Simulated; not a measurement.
# WRb2Br6, r2SCAN: a self-consistent calculation at fixed positions

Program: an electronic-structure code (development build), plane waves with its own PAW datasets. The cell is a known structure type with other elements put in, at an estimated volume. It was generated, and needn't be a real material.

## Input

Lengths are in Å, energies in eV and positions fractional. Keys for the starting density, mixing and convergence are left out.

```yaml
crystal:
  lattice:
    - [0.0, 5.251534, 5.251534]
    - [5.251534, 0.0, 5.251534]
    - [5.251534, 5.251534, 0.0]
  atoms:
    - { symbol: W, position: [0.0, 0.0, 0.0] }
    - { symbol: Rb, position: [0.25, 0.25, 0.25] }
    - { symbol: Rb, position: [0.75, 0.75, 0.75] }
    - { symbol: Br, position: [0.237, 0.763, 0.763] }
    - { symbol: Br, position: [0.763, 0.237, 0.763] }
    - { symbol: Br, position: [0.763, 0.237, 0.237] }
    - { symbol: Br, position: [0.237, 0.763, 0.237] }
    - { symbol: Br, position: [0.763, 0.763, 0.237] }
    - { symbol: Br, position: [0.237, 0.237, 0.763] }
kpoints:
  mp_grid: { grid: [3, 3, 3], shift: [0.0, 0.0, 0.0] }
magnetization:
  spin_polarized: false
scf:
  occupations: { method: fermi_dirac }
  lower_state_search: "off"
hamiltonian:
  pseudopotentials: { kind: paw }
  xc: r2scan
basis:
  ecutwfc: 500
```

## Result

- Free energy: -33721.2268 eV per cell, -3746.8030 eV per atom (its zero depends on the PAW datasets)
- Energy extrapolated to zero smearing: -33721.0896 eV per cell
- Valence electrons: 74
- k-points at the start of the run: 4
- Spin: not polarised

Electrons near each atom are the smooth valence density's integral over a sphere (radii in Å: W 1.40, Rb 1.40, Br 1.40). The spheres may overlap, only waves up to 11 Å⁻¹ are summed, and the values aren't ionic charges.

| Atom | Electrons |
|---|---|
| W 1 | 12.40 |
| Rb 2 | 7.44 |
| Rb 3 | 7.44 |
| Br 4 | 6.17 |
| Br 5 | 6.17 |
| Br 6 | 6.17 |
| Br 7 | 6.17 |
| Br 8 | 6.17 |
| Br 9 | 6.17 |

Long-wave Fourier components of the smooth valence density, as its integral over the cell times exp(-iG·r), in electrons:

| h k l | d, Å | Re | Im |
|---|---|---|---|
| 0 0 1 | 6.064 | 14.4 | 0.00 |
| 0 1 0 | 6.064 | 14.4 | 0.00 |
| 1 0 0 | 6.064 | 14.4 | 0.00 |
| 1 1 1 | 6.064 | 14.4 | 0.00 |
| 0 1 1 | 5.252 | 8.39 | 0.00 |
| 1 0 1 | 5.252 | 8.39 | 0.00 |
| 1 1 0 | 5.252 | 8.39 | 0.00 |
| 0 1 -1 | 3.713 | 11.5 | 0.00 |
| 1 0 -1 | 3.713 | 11.5 | 0.00 |
| 1 1 2 | 3.713 | 11.5 | 0.00 |
| 1 2 1 | 3.713 | 11.5 | 0.00 |
| 1 -1 0 | 3.713 | 11.5 | 0.00 |
| 2 1 1 | 3.713 | 11.5 | 0.00 |
| 0 1 2 | 3.167 | 7.16 | 0.00 |

This state isn't known to be the ground state.
